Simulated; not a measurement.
# Ru3Nb3, a composed functional: a self-consistent calculation at fixed positions

Program: an electronic-structure code (development build), plane waves with its own PAW datasets. The cell is a slab in vacuum. It was generated, and needn't be a real material.

## Input

Lengths are in Å, energies in eV and positions fractional. Keys for the starting density, mixing and convergence are left out.

```yaml
crystal:
  lattice:
    - [4.50163, 0.0, 0.0]
    - [-0.01819, 3.129375, 0.0]
    - [0.0, 0.0, 21.54992425]
  atoms:
    - { symbol: Ru, position: [0.222887, 0.49548, 0.39443294], spin: 2.0 }
    - { symbol: Ru, position: [0.735959, 0.518433, 0.49826395], spin: 2.0 }
    - { symbol: Ru, position: [0.2218, 0.507504, 0.60556706], spin: 2.0 }
    - { symbol: Nb, position: [0.745015, 0.998256, 0.39651218], spin: 1.0 }
    - { symbol: Nb, position: [0.204313, 0.016198, 0.49480778], spin: 1.0 }
    - { symbol: Nb, position: [0.73116, 0.026261, 0.59786023], spin: 1.0 }
kpoints:
  mp_grid: { grid: [4, 6, 1], shift: [0.5, 0.5, 0.0] }
magnetization:
  spin_polarized: true
scf:
  occupations: { method: fermi_dirac, width: 0.0203 }
hamiltonian:
  pseudopotentials: { kind: paw }
  xc: { exchange: { b88: 0.15, rpbe: 0.85 }, correlation: pbe }
efield:
  axis: 3
  dipole_correction: true
  amplitude: -0.178
basis:
  ecutwfc: 420
```

## Result

- Free energy: -31340.6423 eV per cell, -5223.4404 eV per atom (its zero depends on the PAW datasets)
- Energy extrapolated to zero smearing: -31340.6386 eV per cell
- Valence electrons: 87
- k-points at the start of the run: 12
- Spin: collinear, with every site's spin moment under 0.01 μB

Electrons near each atom are the smooth valence density's integral over a sphere (radii in Å: Ru 1.40, Nb 1.40). The spheres may overlap, only waves up to 11 Å⁻¹ are summed, and the values aren't ionic charges.

| Atom | Electrons |
|---|---|
| Ru 1 | 15.19 |
| Ru 2 | 15.42 |
| Ru 3 | 15.07 |
| Nb 4 | 11.34 |
| Nb 5 | 11.48 |
| Nb 6 | 11.34 |

Long-wave Fourier components of the smooth valence density, as its integral over the cell times exp(-iG·r), in electrons:

| h k l | d, Å | Re | Im |
|---|---|---|---|
| 0 0 1 | 21.550 | -74.2 | -0.93 |
| 0 0 2 | 10.775 | 42.3 | 1.38 |
| 0 0 3 | 7.183 | -6.79 | -1.23 |
| 0 0 4 | 5.388 | -17.0 | 0.78 |
| 1 0 0 | 4.502 | 4.59 | -2.69 |
| 1 0 1 | 4.406 | -3.76 | 0.50 |
| 1 0 -1 | 4.406 | -4.00 | 1.47 |
| 0 0 5 | 4.310 | 21.4 | -0.55 |
| 1 0 2 | 4.154 | 2.18 | 3.96 |
| 1 0 -2 | 4.154 | 2.02 | 2.36 |
| 1 0 3 | 3.814 | -0.78 | -8.31 |
| 1 0 -3 | 3.814 | 0.52 | -6.58 |
| 0 0 6 | 3.592 | -8.98 | 0.90 |
| 1 0 4 | 3.454 | 0.21 | 10.3 |

This state isn't known to be the ground state.
